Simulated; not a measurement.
# N2H8Cl2O4, r2SCAN: a self-consistent calculation at fixed positions

Program: an electronic-structure code (development build), plane waves with its own PAW datasets. The cell is disordered. It was generated, and needn't be a real material.

## Input

Lengths are in Å, energies in eV and positions fractional. Keys for the starting density, mixing and convergence are left out.

```yaml
crystal:
  lattice:
    - [5.325903, -0.759716, -0.693906]
    - [-0.283233, 5.871576, 1.40391]
    - [-0.150687, -0.82082, 5.062173]
  atoms:
    - { symbol: "N", position: [0.968637, 0.40651, 0.479848] }
    - { symbol: "N", position: [0.566648, 0.158525, 0.350632] }
    - { symbol: H, position: [0.884421, 0.692053, 0.816445] }
    - { symbol: H, position: [0.322218, 0.301515, 0.525109] }
    - { symbol: H, position: [0.139252, 0.565375, 0.865227] }
    - { symbol: H, position: [0.257494, 0.482208, 0.24423] }
    - { symbol: H, position: [0.123958, 0.849696, 0.662086] }
    - { symbol: H, position: [0.328007, 0.562577, 0.627948] }
    - { symbol: H, position: [0.96761, 0.572886, 0.116394] }
    - { symbol: H, position: [0.831576, 0.91164, 0.520337] }
    - { symbol: Cl, position: [0.660562, 0.319782, 0.8618] }
    - { symbol: Cl, position: [0.541714, 0.818696, 0.939736] }
    - { symbol: O, position: [0.161153, 0.235556, 0.86145] }
    - { symbol: O, position: [0.629334, 0.602545, 0.427342] }
    - { symbol: O, position: [0.281145, 0.802465, 0.343268] }
    - { symbol: O, position: [0.066337, 0.100174, 0.279405] }
kpoints:
  mp_grid: { grid: [4, 3, 4], shift: [0.5, 0.5, 0.0] }
magnetization:
  spin_polarized: false
scf:
  occupations: { method: fermi_dirac }
  lower_state_search: "off"
hamiltonian:
  pseudopotentials: { kind: paw }
  xc: r2scan
total_charge: -1
basis:
  ecutwfc: 500
```

## Result

- Free energy: -5294.5531 eV per cell, -330.9096 eV per atom (its zero depends on the PAW datasets)
- Energy extrapolated to zero smearing: -5294.3829 eV per cell
- Valence electrons: 57
- k-points at the start of the run: 24
- Spin: not polarised

Electrons near each atom are the smooth valence density's integral over a sphere (radii in Å: N 1.02, H 0.66, Cl 1.28, O 0.95). The spheres may overlap, only waves up to 11 Å⁻¹ are summed, and the values aren't ionic charges.

| Atom | Electrons |
|---|---|
| N 1 | 4.12 |
| N 2 | 4.05 |
| H 3 | 0.43 |
| H 4 | 0.37 |
| H 5 | 0.41 |
| H 6 | 0.36 |
| H 7 | 0.39 |
| H 8 | 0.37 |
| H 9 | 0.40 |
| H 10 | 0.36 |
| Cl 11 | 5.98 |
| Cl 12 | 6.06 |
| O 13 | 5.23 |
| O 14 | 5.25 |
| O 15 | 5.23 |
| O 16 | 5.19 |

Long-wave Fourier components of the smooth valence density, as its integral over the cell times exp(-iG·r), in electrons:

| h k l | d, Å | Re | Im |
|---|---|---|---|
| 0 1 0 | 5.900 | -1.31 | -4.29 |
| 1 0 0 | 5.263 | -2.93 | -1.37 |
| 0 0 1 | 5.079 | -4.38 | -4.37 |
| 1 -1 0 | 4.399 | -0.51 | 2.10 |
| 0 1 1 | 3.945 | 7.34 | -7.26 |
| 1 0 -1 | 3.895 | 1.00 | 0.39 |
| 0 1 -1 | 3.760 | -0.10 | 2.48 |
| 1 1 0 | 3.581 | 0.88 | -12.9 |
| 1 -1 -1 | 3.575 | 2.59 | 1.57 |
| 1 0 1 | 3.454 | -4.25 | -1.12 |
| 1 -1 1 | 3.121 | 0.44 | 4.25 |
| 1 1 -1 | 3.001 | -0.39 | 6.85 |
| 0 2 0 | 2.950 | -8.79 | -1.37 |
| 1 1 1 | 2.857 | -6.01 | -3.39 |

This state isn't known to be the ground state.
